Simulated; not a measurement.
# Y2O8Tm2, PBE: a self-consistent calculation at fixed positions

Program: an electronic-structure code (development build), plane waves with its own PAW datasets. The cell is a known structure type with other elements put in, at an estimated volume. It was generated, and needn't be a real material.

## Input

Lengths are in Å, energies in eV and positions fractional. Keys for the starting density, mixing and convergence are left out.

```yaml
crystal:
  lattice:
    - [5.563866, 0.0, 0.0]
    - [0.0, 5.724544, 0.0]
    - [-0.602962, 0.0, 5.333508]
  atoms:
    - { symbol: "Y", position: [0.25, 0.7658, 0.0] }
    - { symbol: "Y", position: [0.75, 0.2342, 0.0] }
    - { symbol: O, position: [0.489, 0.434, 0.268] }
    - { symbol: O, position: [0.011, 0.434, 0.732] }
    - { symbol: O, position: [0.511, 0.566, 0.732] }
    - { symbol: O, position: [0.989, 0.566, 0.268] }
    - { symbol: Tm, position: [0.25, 0.3056, 0.5] }
    - { symbol: Tm, position: [0.75, 0.6944, 0.5] }
    - { symbol: O, position: [0.102, 0.084, 0.252] }
    - { symbol: O, position: [0.398, 0.084, 0.748] }
    - { symbol: O, position: [0.898, 0.916, 0.748] }
    - { symbol: O, position: [0.602, 0.916, 0.252] }
kpoints:
  mp_grid: { grid: [3, 3, 4], shift: [0.5, 0.0, 0.0] }
magnetization:
  spin_polarized: false
scf:
  occupations: { method: fermi_dirac }
  lower_state_search: "off"
hamiltonian:
  pseudopotentials: { kind: paw }
  xc: pbe
basis:
  ecutwfc: 420
```

## Result

- Free energy: -38067.8505 eV per cell, -3172.3209 eV per atom (its zero depends on the PAW datasets)
- Energy extrapolated to zero smearing: -38067.4033 eV per cell
- Valence electrons: 116
- k-points at the start of the run: 14
- Spin: not polarised

Electrons near each atom are the smooth valence density's integral over a sphere (radii in Å: Y 1.40, O 0.95, Tm 1.40). The spheres may overlap, only waves up to 11 Å⁻¹ are summed, and the values aren't ionic charges.

| Atom | Electrons |
|---|---|
| Y 1 | 8.72 |
| Y 2 | 8.72 |
| O 3 | 5.61 |
| O 4 | 5.61 |
| O 5 | 5.61 |
| O 6 | 5.61 |
| Tm 7 | 21.66 |
| Tm 8 | 21.66 |
| O 9 | 5.63 |
| O 10 | 5.63 |
| O 11 | 5.63 |
| O 12 | 5.63 |

Long-wave Fourier components of the smooth valence density, as its integral over the cell times exp(-iG·r), in electrons:

| h k l | d, Å | Re | Im |
|---|---|---|---|
| 0 1 0 | 5.724 | -13.2 | 0.00 |
| 0 0 1 | 5.333 | -25.9 | 0.00 |
| 1 1 0 | 3.977 | -27.1 | 0.00 |
| 1 -1 0 | 3.977 | 27.1 | 0.00 |
| 0 1 1 | 3.902 | 15.4 | 0.00 |
| 0 1 -1 | 3.902 | 15.4 | 0.00 |
| 1 1 -1 | 3.319 | 42.8 | 0.00 |
| 1 -1 -1 | 3.319 | -42.8 | 0.00 |
| 1 1 1 | 3.071 | 40.5 | 0.00 |
| 1 -1 1 | 3.071 | -40.5 | 0.00 |
| 0 2 0 | 2.862 | -12.6 | 0.00 |
| 2 0 0 | 2.764 | -17.6 | 0.00 |
| 0 0 2 | 2.667 | 5.55 | 0.00 |
| 2 0 -1 | 2.575 | 31.0 | 0.00 |

This state isn't known to be the ground state.
